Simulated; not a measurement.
# As4B2K6, a composed functional: a self-consistent calculation at fixed positions

Program: an electronic-structure code (development build), plane waves with its own PAW datasets. The cell is a known structure type with other elements put in, at an estimated volume. It was generated, and needn't be a real material.

## Input

Lengths are in Å, energies in eV and positions fractional. Keys for the starting density, mixing and convergence are left out.

```yaml
crystal:
  lattice:
    - [4.685677, 4.527873, 0.0]
    - [4.685677, -4.527873, 0.0]
    - [3.327866, 0.0, -8.634688]
  atoms:
    - { symbol: As, position: [0.0956, 0.6534, 0.6431] }
    - { symbol: As, position: [0.3466, 0.9044, 0.8569] }
    - { symbol: As, position: [0.9044, 0.3466, 0.3569] }
    - { symbol: As, position: [0.6534, 0.0956, 0.1431] }
    - { symbol: B, position: [0.22, 0.78, 0.75] }
    - { symbol: B, position: [0.78, 0.22, 0.25] }
    - { symbol: K, position: [0.1523, 0.8477, 0.25] }
    - { symbol: K, position: [0.8477, 0.1523, 0.75] }
    - { symbol: K, position: [0.346, 0.2414, 0.5181] }
    - { symbol: K, position: [0.7586, 0.654, 0.9819] }
    - { symbol: K, position: [0.654, 0.7586, 0.4819] }
    - { symbol: K, position: [0.2414, 0.346, 0.0181] }
kpoints:
  mp_grid: { grid: [3, 3, 2], shift: [0.0, 0.0, 0.0] }
magnetization:
  spin_polarized: false
scf:
  occupations: { method: fermi_dirac, width: 0.0277 }
  lower_state_search: "off"
hamiltonian:
  pseudopotentials: { kind: paw }
  xc: { exchange: pbe, correlation: lyp }
basis:
  ecutwfc: 420
```

## Result

- Free energy: -28974.9150 eV per cell, -2414.5762 eV per atom (its zero depends on the PAW datasets)
- Energy extrapolated to zero smearing: -28974.9150 eV per cell
- Valence electrons: 120
- k-points at the start of the run: 8
- Spin: not polarised

Electrons near each atom are the smooth valence density's integral over a sphere (radii in Å: As 1.40, B 1.15, K 1.40). The spheres may overlap, only waves up to 11 Å⁻¹ are summed, and the values aren't ionic charges.

| Atom | Electrons |
|---|---|
| As 1 | 14.39 |
| As 2 | 14.39 |
| As 3 | 14.39 |
| As 4 | 14.39 |
| B 5 | 3.24 |
| B 6 | 3.24 |
| K 7 | 7.82 |
| K 8 | 7.82 |
| K 9 | 7.84 |
| K 10 | 7.84 |
| K 11 | 7.84 |
| K 12 | 7.84 |

Long-wave Fourier components of the smooth valence density, as its integral over the cell times exp(-iG·r), in electrons:

| h k l | d, Å | Re | Im |
|---|---|---|---|
| 0 1 0 | 6.290 | 8.95 | 0.00 |
| 1 0 0 | 6.290 | 8.95 | 0.00 |
| 0 1 1 | 5.856 | -7.51 | 0.00 |
| 1 0 1 | 5.856 | 7.51 | 0.00 |
| 1 0 -1 | 4.554 | -34.0 | 0.00 |
| 0 1 -1 | 4.554 | 34.0 | 0.00 |
| 1 -1 0 | 4.528 | -34.3 | 0.00 |
| 1 1 0 | 4.372 | -5.48 | 0.00 |
| 0 0 2 | 4.317 | -2.89 | 0.00 |
| 0 1 2 | 4.087 | -14.8 | 0.00 |
| 1 0 2 | 4.087 | -14.8 | 0.00 |
| 1 -1 -1 | 4.010 | -4.61 | 0.00 |
| 1 -1 1 | 4.010 | 4.61 | 0.00 |
| 1 1 2 | 3.839 | 12.8 | 0.00 |

This state isn't known to be the ground state.
